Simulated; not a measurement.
# EuS, a composed functional: a self-consistent calculation at fixed positions

Program: an electronic-structure code (development build), plane waves with its own PAW datasets. The cell is a known structure type with other elements put in, then strained and with its atoms displaced. It was generated, and needn't be a real material.

## Input

Lengths are in Å, energies in eV and positions fractional. Keys for the starting density, mixing and convergence are left out.

```yaml
crystal:
  lattice:
    - [0.058281, 3.03368, 3.057174]
    - [3.008536, 0.039271, 3.076184]
    - [2.955904, 3.000059, 0.091902]
  atoms:
    - { symbol: Eu, position: [0.006308, 0.010783, 0.988013], spin: 7.0 }
    - { symbol: S, position: [0.506542, 0.509355, 0.472379] }
kpoints:
  mp_grid: { grid: [5, 5, 5], shift: [0, 0, 0] }
magnetization:
  spin_polarized: true
scf:
  occupations: { method: fermi_dirac, width: 0.0283 }
hamiltonian:
  pseudopotentials: { kind: paw }
  xc: { exchange: pbe, correlation: pbe, exx: { coeff: 0.083 } }
basis:
  ecutwfc: 420
```

## Result

- Free energy: -9673.3456 eV per cell, -4836.6728 eV per atom (its zero depends on the PAW datasets)
- Energy extrapolated to zero smearing: -9673.3452 eV per cell
- Valence electrons: 23
- k-points at the start of the run: 63
- Spin: collinear
- Total spin moment of the cell: about 7.0 μB

Electrons near each atom are the smooth valence density's integral over a sphere (radii in Å: Eu 1.40, S 1.32). The spheres may overlap, only waves up to 11 Å⁻¹ are summed, and the values aren't ionic charges. The spin moments are the program's own, from other spheres that don't overlap.

| Atom | Electrons | Spin moment, μB |
|---|---|---|
| Eu 1 | 14.81 | 6.80 |
| S 2 | 5.37 | -0.07 |

Long-wave Fourier components of the smooth valence density, as its integral over the cell times exp(-iG·r), in electrons:

| h k l | d, Å | Re | Im |
|---|---|---|---|
| 1 1 1 | 3.525 | 7.63 | -0.61 |
| 0 1 0 | 3.465 | 7.56 | -0.54 |
| 1 0 0 | 3.434 | 7.55 | -0.29 |
| 0 0 1 | 3.384 | 7.54 | 0.25 |
| 1 1 0 | 3.018 | 12.5 | -1.33 |
| 1 0 1 | 2.997 | 12.5 | 0.71 |
| 0 1 1 | 2.952 | 12.3 | 0.38 |
| 2 1 1 | 2.153 | 7.82 | -0.45 |
| 1 2 1 | 2.151 | 7.78 | -0.65 |
| 1 1 2 | 2.104 | 7.47 | 0.52 |
| 1 -1 0 | 2.102 | 7.49 | 0.20 |
| 0 1 -1 | 2.101 | 7.41 | -1.16 |
| 1 0 -1 | 2.072 | 7.24 | -0.93 |
| 2 2 1 | 1.847 | 4.80 | -0.73 |

This state isn't known to be the ground state.
